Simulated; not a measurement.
# Ag4Ga2Ca4, HSE06: a self-consistent calculation at fixed positions

Program: an electronic-structure code (development build), plane waves with its own PAW datasets. The cell is a known structure type with other elements put in, then strained and with its atoms displaced. It was generated, and needn't be a real material.

## Input

Lengths are in Å, energies in eV and positions fractional. Keys for the starting density, mixing and convergence are left out.

```yaml
crystal:
  lattice:
    - [5.012548, 2.905636, 0.025913]
    - [5.016434, -2.912272, 0.032765]
    - [1.583922, 0.007951, -7.709093]
  atoms:
    - { symbol: Ag, position: [0.314161, 0.968829, 0.973938] }
    - { symbol: Ag, position: [0.025687, 0.758558, 0.467214] }
    - { symbol: Ag, position: [0.745161, 0.020058, 0.9938] }
    - { symbol: Ag, position: [0.96416, 0.31448, 0.520588] }
    - { symbol: Ga, position: [0.160574, 0.874731, 0.716271] }
    - { symbol: Ga, position: [0.864333, 0.120436, 0.225623] }
    - { symbol: Ca, position: [0.500867, 0.268203, 0.613386] }
    - { symbol: Ca, position: [0.755134, 0.550656, 0.875525] }
    - { symbol: Ca, position: [0.549639, 0.760789, 0.317599] }
    - { symbol: Ca, position: [0.212124, 0.465461, 0.150136] }
kpoints:
  mp_grid: { grid: [2, 2, 1], shift: [0, 0, 0] }
magnetization:
  spin_polarized: false
scf:
  occupations: { method: fermi_dirac }
hamiltonian:
  pseudopotentials: { kind: paw }
  xc: hse06
basis:
  ecutwfc: 420
```

## Result

The hybrid ran on the mesh above. Its free energy and density were then corrected to a 4×4×3 mesh, by adding the change that a PBE run showed between the two meshes.

- Free energy: -45214.6966 eV per cell, -4521.4697 eV per atom (its zero depends on the PAW datasets)
- Valence electrons: 142
- k-points at the start of the run: 4
- Spin: not polarised

Electrons near each atom are the smooth valence density's integral over a sphere (radii in Å: Ag 1.40, Ga 1.40, Ca 1.40). The spheres may overlap, only waves up to 11 Å⁻¹ are summed, and the values aren't ionic charges.

| Atom | Electrons |
|---|---|
| Ag 1 | 18.25 |
| Ag 2 | 18.30 |
| Ag 3 | 18.31 |
| Ag 4 | 18.23 |
| Ga 5 | 12.04 |
| Ga 6 | 12.19 |
| Ca 7 | 8.42 |
| Ca 8 | 8.48 |
| Ca 9 | 8.44 |
| Ca 10 | 8.42 |

Long-wave Fourier components of the smooth valence density, as its integral over the cell times exp(-iG·r), in electrons:

| h k l | d, Å | Re | Im |
|---|---|---|---|
| 0 0 1 | 7.718 | 0.70 | -1.10 |
| 0 1 0 | 5.011 | 27.4 | 3.51 |
| 1 0 0 | 5.004 | 25.4 | 3.92 |
| 1 1 0 | 4.918 | 12.9 | -1.08 |
| 1 1 1 | 4.572 | 3.66 | -0.27 |
| 1 0 1 | 4.408 | -18.4 | 0.34 |
| 0 1 1 | 4.404 | 25.1 | 2.10 |
| 0 1 -1 | 4.027 | 28.0 | -1.31 |
| 1 0 -1 | 4.017 | -35.3 | 6.71 |
| 0 0 2 | 3.859 | 31.6 | -0.63 |
| 1 1 -1 | 3.822 | -14.5 | -3.82 |
| 1 1 2 | 3.373 | -1.46 | -3.70 |
| 1 0 2 | 3.218 | 1.74 | 0.50 |
| 0 1 2 | 3.213 | -11.9 | -0.25 |

This state isn't known to be the ground state.
